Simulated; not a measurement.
# Zr8Te7Sb, PBE: a self-consistent calculation at fixed positions

Program: an electronic-structure code (development build), plane waves with its own PAW datasets. The cell is a crystal's, with a point defect. It was generated, and needn't be a real material.

## Input

Lengths are in Å, energies in eV and positions fractional. Keys for the starting density, mixing and convergence are left out.

```yaml
crystal:
  lattice:
    - [3.813681, 6.482473, -0.034271]
    - [-3.82407, 6.488471, -0.035815]
    - [0.001584, -0.041529, 7.701944]
  atoms:
    - { symbol: Zr, position: [0.18779, 0.152291, 0.276972] }
    - { symbol: Zr, position: [0.164102, 0.173569, 0.771063] }
    - { symbol: Zr, position: [0.190028, 0.678848, 0.276336] }
    - { symbol: Zr, position: [0.149453, 0.665406, 0.787034] }
    - { symbol: Zr, position: [0.625468, 0.146762, 0.262353] }
    - { symbol: Zr, position: [0.676493, 0.164268, 0.780161] }
    - { symbol: Zr, position: [0.678936, 0.627506, 0.277636] }
    - { symbol: Zr, position: [0.62983, 0.673984, 0.727953] }
    - { symbol: Te, position: [0.006557, 0.010516, 0.047579] }
    - { symbol: Te, position: [0.031747, 0.004349, 0.523063] }
    - { symbol: Te, position: [0.9294, 0.53557, 0.987569] }
    - { symbol: Te, position: [0.975301, 0.491602, 0.510878] }
    - { symbol: Te, position: [0.4849, 0.016209, 0.01082] }
    - { symbol: Te, position: [0.502655, 0.976189, 0.463386] }
    - { symbol: Sb, position: [0.446593, 0.5133, 0.008118] }
    - { symbol: Te, position: [0.521621, 0.459289, 0.516704] }
kpoints:
  mp_grid: { grid: [3, 3, 3], shift: [0.0, 0.0, 0.5] }
magnetization:
  spin_polarized: false
scf:
  occupations: { method: fermi_dirac }
  lower_state_search: "off"
hamiltonian:
  pseudopotentials: { kind: paw }
  xc: pbe
basis:
  ecutwfc: 420
```

## Result

- Free energy: -88823.0117 eV per cell, -5551.4382 eV per atom (its zero depends on the PAW datasets)
- Energy extrapolated to zero smearing: -88822.8991 eV per cell
- Valence electrons: 223
- k-points at the start of the run: 14
- Spin: not polarised

Electrons near each atom are the smooth valence density's integral over a sphere (radii in Å: Zr 1.40, Te 1.40, Sb 1.40). The spheres may overlap, only waves up to 11 Å⁻¹ are summed, and the values aren't ionic charges.

| Atom | Electrons |
|---|---|
| Zr 1 | 10.32 |
| Zr 2 | 10.07 |
| Zr 3 | 10.06 |
| Zr 4 | 10.08 |
| Zr 5 | 10.30 |
| Zr 6 | 9.98 |
| Zr 7 | 10.21 |
| Zr 8 | 10.14 |
| Te 9 | 14.34 |
| Te 10 | 14.35 |
| Te 11 | 14.32 |
| Te 12 | 14.38 |
| Te 13 | 14.41 |
| Te 14 | 14.60 |
| Sb 15 | 13.45 |
| Te 16 | 14.42 |

Long-wave Fourier components of the smooth valence density, as its integral over the cell times exp(-iG·r), in electrons:

| h k l | d, Å | Re | Im |
|---|---|---|---|
| 0 0 1 | 7.702 | -2.75 | -3.75 |
| 0 1 0 | 6.586 | 2.05 | -0.62 |
| 1 0 0 | 6.577 | -4.28 | -1.61 |
| 1 1 0 | 6.485 | -0.88 | -8.36 |
| 0 1 -1 | 5.020 | 1.55 | 10.4 |
| 1 0 -1 | 5.014 | 4.26 | -9.03 |
| 0 1 1 | 4.991 | 2.17 | -7.12 |
| 1 0 1 | 4.989 | -0.89 | 3.34 |
| 1 1 -1 | 4.987 | 0.12 | 7.22 |
| 1 1 1 | 4.934 | 0.42 | 11.0 |
| 0 0 2 | 3.851 | 28.1 | 5.71 |
| 1 -1 0 | 3.819 | -0.34 | -12.4 |
| 1 2 0 | 3.765 | -0.08 | -0.73 |
| 2 1 0 | 3.760 | 4.52 | -20.2 |

This state isn't known to be the ground state.
